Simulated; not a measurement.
# Rb2I2S2Tl, r2SCANh: a self-consistent calculation at fixed positions

Program: an electronic-structure code (development build), plane waves with its own PAW datasets. The cell is a crystal's, with a point defect. It was generated, and needn't be a real material.

## Input

Lengths are in Å, energies in eV and positions fractional. Keys for the starting density, mixing and convergence are left out.

```yaml
crystal:
  lattice:
    - [3.806904, 4.631267, 0.111993]
    - [3.796863, -4.623056, 0.00235]
    - [-0.113602, -0.089076, -7.252647]
  atoms:
    - { symbol: Rb, position: [0.376045, 0.610702, 0.746331] }
    - { symbol: Rb, position: [0.623999, 0.36663, 0.246347] }
    - { symbol: I, position: [0.001211, 0.023852, 0.999535] }
    - { symbol: I, position: [0.994896, 0.018566, 0.519452] }
    - { symbol: S, position: [0.80687, 0.197781, 0.744683] }
    - { symbol: S, position: [0.201893, 0.786613, 0.252127] }
    - { symbol: Tl, position: [0.145841, 0.405744, 0.403535] }
kpoints:
  mp_grid: { grid: [2, 2, 2], shift: [0, 0, 0] }
magnetization:
  spin_polarized: false
scf:
  occupations: { method: fermi_dirac }
hamiltonian:
  pseudopotentials: { kind: paw }
  xc: r2scanh
basis:
  ecutwfc: 500
```

## Result

The hybrid ran on the mesh above. Its free energy and density were then corrected to a 3×3×3 mesh, by adding the change that an r2SCAN run showed between the two meshes.

- Free energy: -34880.0426 eV per cell, -4982.8632 eV per atom (its zero depends on the PAW datasets)
- Valence electrons: 77
- k-points at the start of the run: 8
- Spin: not polarised

Electrons near each atom are the smooth valence density's integral over a sphere (radii in Å: Rb 1.40, I 1.40, S 1.32, Tl 1.40). The spheres may overlap, only waves up to 11 Å⁻¹ are summed, and the values aren't ionic charges.

| Atom | Electrons |
|---|---|
| Rb 1 | 7.47 |
| Rb 2 | 7.47 |
| I 3 | 15.10 |
| I 4 | 15.28 |
| S 5 | 5.39 |
| S 6 | 5.28 |
| Tl 7 | 11.59 |

Long-wave Fourier components of the smooth valence density, as its integral over the cell times exp(-iG·r), in electrons:

| h k l | d, Å | Re | Im |
|---|---|---|---|
| 0 0 1 | 7.249 | -9.55 | -4.67 |
| 1 0 0 | 5.878 | 28.9 | -8.37 |
| 0 1 0 | 5.869 | 12.6 | -10.4 |
| 1 0 -1 | 4.655 | -0.67 | 7.38 |
| 1 -1 0 | 4.626 | 18.9 | 14.0 |
| 0 1 -1 | 4.580 | 9.69 | -2.11 |
| 0 1 1 | 4.543 | 3.63 | 9.79 |
| 1 0 1 | 4.481 | -8.58 | 4.42 |
| 1 -1 -1 | 3.943 | 10.9 | -10.5 |
| 1 -1 1 | 3.858 | -9.43 | -4.60 |
| 1 1 0 | 3.800 | 33.3 | 0.86 |
| 0 0 2 | 3.624 | 8.69 | 4.34 |
| 1 1 -1 | 3.409 | 4.11 | -8.38 |
| 1 1 1 | 3.324 | 7.56 | 2.52 |

This state isn't known to be the ground state.
